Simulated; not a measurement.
# H4O4Pb4Br4, r2SCAN: a self-consistent calculation at fixed positions

Program: an electronic-structure code (development build), plane waves with its own PAW datasets. The cell is strained, with displaced atoms. It was generated, and needn't be a real material.

## Input

Lengths are in Å, energies in eV and positions fractional. Keys for the starting density, mixing and convergence are left out.

```yaml
crystal:
  lattice:
    - [7.337119, -0.034996, -0.108799]
    - [-0.019358, 4.005702, -0.018263]
    - [-0.147523, -0.044769, 9.961063]
  atoms:
    - { symbol: H, position: [0.300963, 0.250495, 0.382678] }
    - { symbol: H, position: [0.204993, 0.743355, 0.882908] }
    - { symbol: H, position: [0.796391, 0.250806, 0.114765] }
    - { symbol: H, position: [0.704187, 0.745492, 0.618293] }
    - { symbol: O, position: [0.377367, 0.252654, 0.458352] }
    - { symbol: O, position: [0.121024, 0.748595, 0.963473] }
    - { symbol: O, position: [0.878253, 0.256787, 0.037303] }
    - { symbol: O, position: [0.622286, 0.75337, 0.534089] }
    - { symbol: Pb, position: [0.190801, 0.248234, 0.08445] }
    - { symbol: Pb, position: [0.310071, 0.752984, 0.58519] }
    - { symbol: Pb, position: [0.692474, 0.256832, 0.412184] }
    - { symbol: Pb, position: [0.811416, 0.738396, 0.917304] }
    - { symbol: Br, position: [0.055771, 0.753795, 0.323879] }
    - { symbol: Br, position: [0.44711, 0.258287, 0.824308] }
    - { symbol: Br, position: [0.553357, 0.757181, 0.17896] }
    - { symbol: Br, position: [0.946579, 0.247887, 0.679804] }
kpoints:
  mp_grid: { grid: [3, 5, 2], shift: [0.0, 0.0, 0.5] }
magnetization:
  spin_polarized: false
scf:
  occupations: { method: fermi_dirac }
  lower_state_search: "off"
hamiltonian:
  pseudopotentials: { kind: paw }
  xc: r2scan
basis:
  ecutwfc: 500
```

## Result

- Free energy: -61200.9989 eV per cell, -3825.0624 eV per atom (its zero depends on the PAW datasets)
- Energy extrapolated to zero smearing: -61200.9989 eV per cell
- Valence electrons: 112
- k-points at the start of the run: 15
- Spin: not polarised

Electrons near each atom are the smooth valence density's integral over a sphere (radii in Å: H 0.66, O 0.95, Pb 1.40, Br 1.40). The spheres may overlap, only waves up to 11 Å⁻¹ are summed, and the values aren't ionic charges.

| Atom | Electrons |
|---|---|
| H 1 | 1.17 |
| H 2 | 0.91 |
| H 3 | 0.99 |
| H 4 | 0.93 |
| O 5 | 5.90 |
| O 6 | 5.83 |
| O 7 | 5.86 |
| O 8 | 5.82 |
| Pb 9 | 11.86 |
| Pb 10 | 11.83 |
| Pb 11 | 11.84 |
| Pb 12 | 11.87 |
| Br 13 | 6.10 |
| Br 14 | 6.10 |
| Br 15 | 6.10 |
| Br 16 | 6.10 |

Long-wave Fourier components of the smooth valence density, as its integral over the cell times exp(-iG·r), in electrons:

| h k l | d, Å | Re | Im |
|---|---|---|---|
| 0 0 1 | 9.957 | 0.30 | -0.59 |
| 1 0 0 | 7.334 | 0.19 | -0.04 |
| 1 0 -1 | 5.991 | 21.3 | -0.23 |
| 1 0 1 | 5.823 | 21.6 | 0.39 |
| 0 0 2 | 4.979 | 27.6 | 0.76 |
| 1 0 -2 | 4.177 | 18.2 | 0.24 |
| 1 0 2 | 4.064 | -17.3 | -0.23 |
| 0 1 0 | 4.005 | -0.96 | -0.03 |
| 0 1 -1 | 3.728 | 9.55 | 0.16 |
| 0 1 1 | 3.704 | -10.9 | -0.64 |
| 2 0 0 | 3.667 | -15.1 | 0.35 |
| 1 -1 0 | 3.530 | -0.25 | -1.00 |
| 1 1 0 | 3.501 | -0.11 | -1.03 |
| 2 0 -1 | 3.475 | 14.8 | -0.29 |

This state isn't known to be the ground state.
